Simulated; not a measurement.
# Rb4O6, r2SCAN: a self-consistent calculation at fixed positions

Program: an electronic-structure code (development build), plane waves with its own PAW datasets. The cell is a known structure type with other elements put in, at an estimated volume. It was generated, and needn't be a real material.

## Input

Lengths are in Å, energies in eV and positions fractional. Keys for the starting density, mixing and convergence are left out.

```yaml
crystal:
  lattice:
    - [3.484204, 4.958308, 0.0]
    - [3.484204, -4.958308, 0.0]
    - [0.0, 0.0, -7.200544]
  atoms:
    - { symbol: Rb, position: [0.5735, 0.4265, 0.3256] }
    - { symbol: Rb, position: [0.4265, 0.5735, 0.8256] }
    - { symbol: Rb, position: [0.0987, 0.9013, 0.0452] }
    - { symbol: Rb, position: [0.9013, 0.0987, 0.5452] }
    - { symbol: O, position: [0.7895, 0.2105, 0.0] }
    - { symbol: O, position: [0.2105, 0.7895, 0.5] }
    - { symbol: O, position: [0.0644, 0.397, 0.1651] }
    - { symbol: O, position: [0.9356, 0.603, 0.6651] }
    - { symbol: O, position: [0.603, 0.9356, 0.1651] }
    - { symbol: O, position: [0.397, 0.0644, 0.6651] }
kpoints:
  mp_grid: { grid: [3, 3, 3], shift: [0.0, 0.0, 0.0] }
magnetization:
  spin_polarized: false
scf:
  occupations: { method: fermi_dirac }
  lower_state_search: "off"
hamiltonian:
  pseudopotentials: { kind: paw }
  xc: r2scan
basis:
  ecutwfc: 500
```

## Result

- Free energy: -16509.7375 eV per cell, -1650.9737 eV per atom (its zero depends on the PAW datasets)
- Energy extrapolated to zero smearing: -16509.7144 eV per cell
- Valence electrons: 72
- k-points at the start of the run: 8
- Spin: not polarised

Electrons near each atom are the smooth valence density's integral over a sphere (radii in Å: Rb 1.40, O 0.95). The spheres may overlap, only waves up to 11 Å⁻¹ are summed, and the values aren't ionic charges.

| Atom | Electrons |
|---|---|
| Rb 1 | 7.43 |
| Rb 2 | 7.43 |
| Rb 3 | 7.44 |
| Rb 4 | 7.44 |
| O 5 | 5.18 |
| O 6 | 5.18 |
| O 7 | 5.29 |
| O 8 | 5.29 |
| O 9 | 5.29 |
| O 10 | 5.29 |

Long-wave Fourier components of the smooth valence density, as its integral over the cell times exp(-iG·r), in electrons:

| h k l | d, Å | Re | Im |
|---|---|---|---|
| 0 1 0 | 5.702 | 3.11 | 0.00 |
| 1 0 0 | 5.702 | 3.11 | 0.00 |
| 1 -1 0 | 4.958 | -8.61 | 0.00 |
| 0 1 1 | 4.470 | -4.78 | -1.97 |
| 0 1 -1 | 4.470 | 4.78 | -1.97 |
| 1 0 1 | 4.470 | 4.78 | 1.97 |
| 1 0 -1 | 4.470 | -4.78 | 1.97 |
| 1 -1 1 | 4.084 | 4.46 | 7.86 |
| 1 -1 -1 | 4.084 | -4.46 | 7.86 |
| 0 0 2 | 3.600 | 2.79 | -14.5 |
| 1 1 0 | 3.484 | 10.3 | 0.00 |
| 0 1 2 | 3.044 | 11.8 | -10.8 |
| 0 1 -2 | 3.044 | 11.8 | 10.8 |
| 1 0 2 | 3.044 | 11.8 | -10.8 |

This state isn't known to be the ground state.
